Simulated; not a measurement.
# Ta4O10, r2SCAN: a self-consistent calculation at fixed positions

Program: an electronic-structure code (development build), plane waves with its own PAW datasets. The cell is strained, with displaced atoms. It was generated, and needn't be a real material.

## Input

Lengths are in Å, energies in eV and positions fractional. Keys for the starting density, mixing and convergence are left out.

```yaml
crystal:
  lattice:
    - [6.55663511, 2.41170203, -0.01753018]
    - [6.5101495, -2.28925265, -0.00549368]
    - [1.40158233, 0.02632897, -5.40582441]
  atoms:
    - { symbol: Ta, position: [0.38694305, 0.89133014, 0.73721419] }
    - { symbol: Ta, position: [0.10913574, 0.61276574, 0.76233912] }
    - { symbol: Ta, position: [0.61506989, 0.10673776, 0.26056859] }
    - { symbol: Ta, position: [0.89296829, 0.38407421, 0.23771108] }
    - { symbol: O, position: [0.09977736, 0.89880201, 0.75115637] }
    - { symbol: O, position: [0.89582344, 0.10240388, 0.2516593] }
    - { symbol: O, position: [0.44122856, 0.33732811, 0.010812] }
    - { symbol: O, position: [0.65868958, 0.56201044, 0.48834767] }
    - { symbol: O, position: [0.55824179, 0.66422806, 0.99288714] }
    - { symbol: O, position: [0.34035109, 0.44076817, 0.509771] }
    - { symbol: O, position: [0.73132495, 0.86841478, 0.64815993] }
    - { symbol: O, position: [0.13317922, 0.27140202, 0.8571938] }
    - { symbol: O, position: [0.27030139, 0.13182445, 0.35378002] }
    - { symbol: O, position: [0.86756671, 0.73008924, 0.14760914] }
kpoints:
  mp_grid: { grid: [4, 4, 4], shift: [0.0, 0.5, 0.0] }
magnetization:
  spin_polarized: false
scf:
  occupations: { method: gaussian, width: 0.0226 }
  lower_state_search: "off"
hamiltonian:
  pseudopotentials: { kind: paw }
  xc: r2scan
basis:
  ecutwfc: 500
```

## Result

- Free energy: -45477.5986 eV per cell, -3248.3999 eV per atom (its zero depends on the PAW datasets)
- Energy extrapolated to zero smearing: -45477.5986 eV per cell
- Valence electrons: 112
- k-points at the start of the run: 32
- Spin: not polarised

Electrons near each atom are the smooth valence density's integral over a sphere (radii in Å: Ta 1.40, O 0.95). The spheres may overlap, only waves up to 11 Å⁻¹ are summed, and the values aren't ionic charges.

| Atom | Electrons |
|---|---|
| Ta 1 | 12.37 |
| Ta 2 | 12.49 |
| Ta 3 | 12.55 |
| Ta 4 | 12.46 |
| O 5 | 5.83 |
| O 6 | 5.84 |
| O 7 | 6.02 |
| O 8 | 6.02 |
| O 9 | 5.99 |
| O 10 | 6.02 |
| O 11 | 5.84 |
| O 12 | 5.86 |
| O 13 | 5.84 |
| O 14 | 5.87 |

Long-wave Fourier components of the smooth valence density, as its integral over the cell times exp(-iG·r), in electrons:

| h k l | d, Å | Re | Im |
|---|---|---|---|
| 1 1 0 | 6.321 | -10.4 | 0.22 |
| 0 0 1 | 5.403 | 0.17 | -0.27 |
| 1 1 1 | 4.741 | -0.58 | 0.03 |
| 1 0 0 | 4.431 | -0.80 | 0.07 |
| 0 1 0 | 4.381 | -0.47 | 0.04 |
| 1 1 -1 | 3.674 | -0.04 | 0.11 |
| 1 0 1 | 3.594 | 26.3 | 0.03 |
| 0 1 1 | 3.550 | -25.9 | -0.18 |
| 1 0 -1 | 3.280 | -19.7 | -0.12 |
| 0 1 -1 | 3.273 | 19.7 | -0.12 |
| 2 1 0 | 3.165 | 2.00 | 0.31 |
| 2 2 0 | 3.160 | -27.1 | 0.18 |
| 1 2 0 | 3.111 | 2.25 | 0.02 |
| 2 2 1 | 3.089 | 0.02 | 0.16 |

This state isn't known to be the ground state.
